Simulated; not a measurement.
# Hg3Sr3O6, PBEsol: a self-consistent calculation at fixed positions

Program: an electronic-structure code (development build), plane waves with its own PAW datasets. The cell is strained, with displaced atoms. It was generated, and needn't be a real material.

## Input

Lengths are in Å, energies in eV and positions fractional. Keys for the starting density, mixing and convergence are left out.

```yaml
crystal:
  lattice:
    - [3.833828, 0.003137, -0.023357]
    - [-1.914197, 3.366161, 0.010812]
    - [-0.115716, -0.004958, 19.195882]
  atoms:
    - { symbol: Hg, position: [0.396769, 0.993823, 0.681311] }
    - { symbol: Hg, position: [0.007738, 0.448794, 0.319313] }
    - { symbol: Hg, position: [0.522353, 0.611827, 0.002744] }
    - { symbol: Sr, position: [0.362434, 0.007911, 0.161491] }
    - { symbol: Sr, position: [0.070411, 0.388804, 0.843058] }
    - { symbol: Sr, position: [0.65446, 0.667357, 0.506652] }
    - { symbol: O, position: [0.679435, 0.621626, 0.095295] }
    - { symbol: O, position: [0.39718, 0.036889, 0.773752] }
    - { symbol: O, position: [0.032744, 0.399823, 0.437007] }
    - { symbol: O, position: [0.634588, 0.687295, 0.894936] }
    - { symbol: O, position: [0.978925, 0.411572, 0.231508] }
    - { symbol: O, position: [0.385131, 0.966016, 0.579821] }
kpoints:
  mp_grid: { grid: [5, 5, 1], shift: [0.5, 0.0, 0.0] }
magnetization:
  spin_polarized: false
scf:
  occupations: { method: fermi_dirac }
  lower_state_search: "off"
hamiltonian:
  pseudopotentials: { kind: paw }
  xc: pbesol
basis:
  ecutwfc: 420
```

## Result

- Free energy: -54847.1155 eV per cell, -4570.5930 eV per atom (its zero depends on the PAW datasets)
- Energy extrapolated to zero smearing: -54847.0988 eV per cell
- Valence electrons: 126
- k-points at the start of the run: 13
- Spin: not polarised

Electrons near each atom are the smooth valence density's integral over a sphere (radii in Å: Hg 1.40, Sr 1.40, O 0.95). The spheres may overlap, only waves up to 11 Å⁻¹ are summed, and the values aren't ionic charges.

| Atom | Electrons |
|---|---|
| Hg 1 | 19.20 |
| Hg 2 | 19.23 |
| Hg 3 | 18.88 |
| Sr 4 | 8.10 |
| Sr 5 | 8.23 |
| Sr 6 | 8.07 |
| O 7 | 5.69 |
| O 8 | 5.76 |
| O 9 | 5.49 |
| O 10 | 5.60 |
| O 11 | 5.90 |
| O 12 | 5.62 |

Long-wave Fourier components of the smooth valence density, as the integral over the cell of the density times exp(-iG·r), in electrons:

| h k l | d, Å | Re | Im |
|---|---|---|---|
| 0 0 1 | 19.195 | 4.34 | 0.85 |
| 0 0 2 | 9.597 | -4.50 | -1.20 |
| 0 0 3 | 6.398 | 17.3 | 0.80 |
| 0 0 4 | 4.799 | 6.78 | -2.90 |
| 0 0 5 | 3.839 | -9.57 | -3.82 |
| 0 1 0 | 3.368 | -15.0 | 8.27 |
| 1 0 0 | 3.334 | -15.5 | -7.28 |
| 1 -1 0 | 3.329 | -18.2 | 4.73 |
| 0 1 -1 | 3.317 | -6.41 | -18.1 |
| 0 1 1 | 3.317 | -17.6 | 40.4 |
| 1 0 -1 | 3.291 | -25.9 | 35.2 |
| 1 -1 -1 | 3.286 | 15.8 | 3.57 |
| 1 0 1 | 3.279 | -6.06 | -20.0 |
| 1 -1 1 | 3.275 | 36.0 | 9.56 |

This state isn't known to be the ground state.
